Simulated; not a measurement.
# Sr6Ga2N6, r2SCAN: a self-consistent calculation at fixed positions

Program: an electronic-structure code (development build), plane waves with its own PAW datasets. The cell is strained, with displaced atoms. It was generated, and needn't be a real material.

## Input

Lengths are in Å, energies in eV and positions fractional. Keys for the starting density, mixing and convergence are left out.

```yaml
crystal:
  lattice:
    - [7.766626, -0.056671, 0.021302]
    - [-3.932391, 6.639331, -0.059149]
    - [0.015196, -0.039947, 5.48354]
  atoms:
    - { symbol: Sr, position: [0.356313, 0.290357, 0.240817] }
    - { symbol: Sr, position: [0.063854, 0.351538, 0.752116] }
    - { symbol: Sr, position: [0.716378, 0.07584, 0.249176] }
    - { symbol: Sr, position: [0.646131, 0.713672, 0.742745] }
    - { symbol: Sr, position: [0.927936, 0.631431, 0.252615] }
    - { symbol: Sr, position: [0.287455, 0.927554, 0.73617] }
    - { symbol: Ga, position: [0.333136, 0.664947, 0.251149] }
    - { symbol: Ga, position: [0.66499, 0.338887, 0.752395] }
    - { symbol: "N", position: [0.09464, 0.401419, 0.24846] }
    - { symbol: "N", position: [0.687217, 0.086387, 0.735275] }
    - { symbol: "N", position: [0.606465, 0.693246, 0.247131] }
    - { symbol: "N", position: [0.901172, 0.587219, 0.758298] }
    - { symbol: "N", position: [0.309991, 0.901177, 0.245268] }
    - { symbol: "N", position: [0.407246, 0.30644, 0.749691] }
kpoints:
  mp_grid: { grid: [3, 3, 4], shift: [0.0, 0.5, 0.0] }
magnetization:
  spin_polarized: false
scf:
  occupations: { method: fermi_dirac }
  lower_state_search: "off"
hamiltonian:
  pseudopotentials: { kind: paw }
  xc: r2scan
basis:
  ecutwfc: 500
```

## Result

- Free energy: -31231.0413 eV per cell, -2230.7887 eV per atom (its zero depends on the PAW datasets)
- Energy extrapolated to zero smearing: -31231.0406 eV per cell
- Valence electrons: 116
- k-points at the start of the run: 19
- Spin: not polarised

Electrons near each atom are the smooth valence density's integral over a sphere (radii in Å: Sr 1.40, Ga 1.40, N 1.02). The spheres may overlap, only waves up to 11 Å⁻¹ are summed, and the values aren't ionic charges.

| Atom | Electrons |
|---|---|
| Sr 1 | 8.09 |
| Sr 2 | 8.09 |
| Sr 3 | 8.09 |
| Sr 4 | 8.09 |
| Sr 5 | 8.08 |
| Sr 6 | 8.10 |
| Ga 7 | 12.72 |
| Ga 8 | 12.89 |
| N 9 | 4.77 |
| N 10 | 4.71 |
| N 11 | 4.70 |
| N 12 | 4.80 |
| N 13 | 4.74 |
| N 14 | 4.77 |

Long-wave Fourier components of the smooth valence density, as the integral over the cell of the density times exp(-iG·r), in electrons:

| h k l | d, Å | Re | Im |
|---|---|---|---|
| 1 -1 0 | 6.739 | -14.6 | -0.01 |
| 1 0 0 | 6.654 | -14.3 | 0.87 |
| 0 1 0 | 6.610 | -15.4 | -0.48 |
| 0 0 1 | 5.483 | -0.38 | -0.04 |
| 1 -1 1 | 4.279 | 19.6 | 0.12 |
| 0 1 -1 | 4.251 | -19.0 | -1.30 |
| 1 0 -1 | 4.237 | 18.9 | 0.25 |
| 1 -1 -1 | 4.228 | -18.4 | -0.69 |
| 1 0 1 | 4.226 | -18.3 | -0.57 |
| 0 1 1 | 4.190 | 16.9 | -0.24 |
| 2 -1 0 | 3.883 | -4.60 | 1.38 |
| 1 -2 0 | 3.857 | -4.20 | 1.73 |
| 1 1 0 | 3.809 | -4.48 | -1.11 |
| 2 -2 0 | 3.370 | -14.4 | 0.03 |

This state isn't known to be the ground state.
